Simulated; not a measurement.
# As4IPrAu2Sb, r2SCAN: a self-consistent calculation at fixed positions

Program: an electronic-structure code (development build), plane waves with its own PAW datasets. The cell is a crystal's, with a point defect. It was generated, and needn't be a real material.

## Input

Lengths are in Å, energies in eV and positions fractional. Keys for the starting density, mixing and convergence are left out.

```yaml
crystal:
  lattice:
    - [4.44041, -0.025444, -0.03171]
    - [-0.025444, 4.507979, -0.052921]
    - [-0.076851, -0.128255, 11.01222]
  atoms:
    - { symbol: As, position: [0.499238, 0.999838, 0.859359] }
    - { symbol: As, position: [0.004957, 0.509214, 0.854799] }
    - { symbol: As, position: [0.501919, 0.011821, 0.148086] }
    - { symbol: As, position: [0.991289, 0.524338, 0.159782] }
    - { symbol: I, position: [0.965552, 0.000548, 0.498527] }
    - { symbol: Pr, position: [0.004305, 0.988569, 0.998571] }
    - { symbol: Au, position: [0.504294, 0.498008, 0.733619] }
    - { symbol: Au, position: [0.51312, 0.515576, 0.273799] }
    - { symbol: Sb, position: [0.372049, 0.445232, 0.490905] }
kpoints:
  mp_grid: { grid: [4, 4, 2], shift: [0.5, 0.0, 0.0] }
magnetization:
  spin_polarized: false
scf:
  occupations: { method: fermi_dirac }
  lower_state_search: "off"
hamiltonian:
  pseudopotentials: { kind: paw }
  xc: r2scan
basis:
  ecutwfc: 500
```

## Result

- Free energy: -66759.1070 eV per cell, -7417.6786 eV per atom (its zero depends on the PAW datasets)
- Energy extrapolated to zero smearing: -66758.9534 eV per cell
- Valence electrons: 143
- k-points at the start of the run: 16
- Spin: not polarised

Electrons near each atom are the smooth valence density's integral over a sphere (radii in Å: As 1.40, I 1.40, Pr 1.40, Au 1.40, Sb 1.40). The spheres may overlap, only waves up to 11 Å⁻¹ are summed, and the values aren't ionic charges.

| Atom | Electrons |
|---|---|
| As 1 | 14.15 |
| As 2 | 14.16 |
| As 3 | 14.11 |
| As 4 | 14.12 |
| I 5 | 15.09 |
| Pr 6 | 10.78 |
| Au 7 | 17.91 |
| Au 8 | 18.05 |
| Sb 9 | 13.13 |

Long-wave Fourier components of the smooth valence density, as its integral over the cell times exp(-iG·r), in electrons:

| h k l | d, Å | Re | Im |
|---|---|---|---|
| 0 0 1 | 11.009 | 11.5 | -1.92 |
| 0 0 2 | 5.505 | -10.4 | 4.43 |
| 0 1 0 | 4.507 | -18.9 | -0.29 |
| 1 0 0 | 4.440 | -16.5 | -3.57 |
| 0 1 -1 | 4.206 | 9.00 | 4.46 |
| 1 0 -1 | 4.138 | 4.67 | 4.90 |
| 0 1 1 | 4.137 | 12.1 | 5.61 |
| 1 0 1 | 4.097 | 7.37 | 4.85 |
| 0 0 3 | 3.670 | -46.3 | 1.88 |
| 0 1 -2 | 3.528 | 36.5 | -2.15 |
| 1 0 -2 | 3.480 | 32.7 | -5.19 |
| 0 1 2 | 3.448 | 36.0 | -6.88 |
| 1 0 2 | 3.432 | 35.4 | -7.47 |
| 1 -1 0 | 3.181 | 7.73 | 2.37 |

This state isn't known to be the ground state.
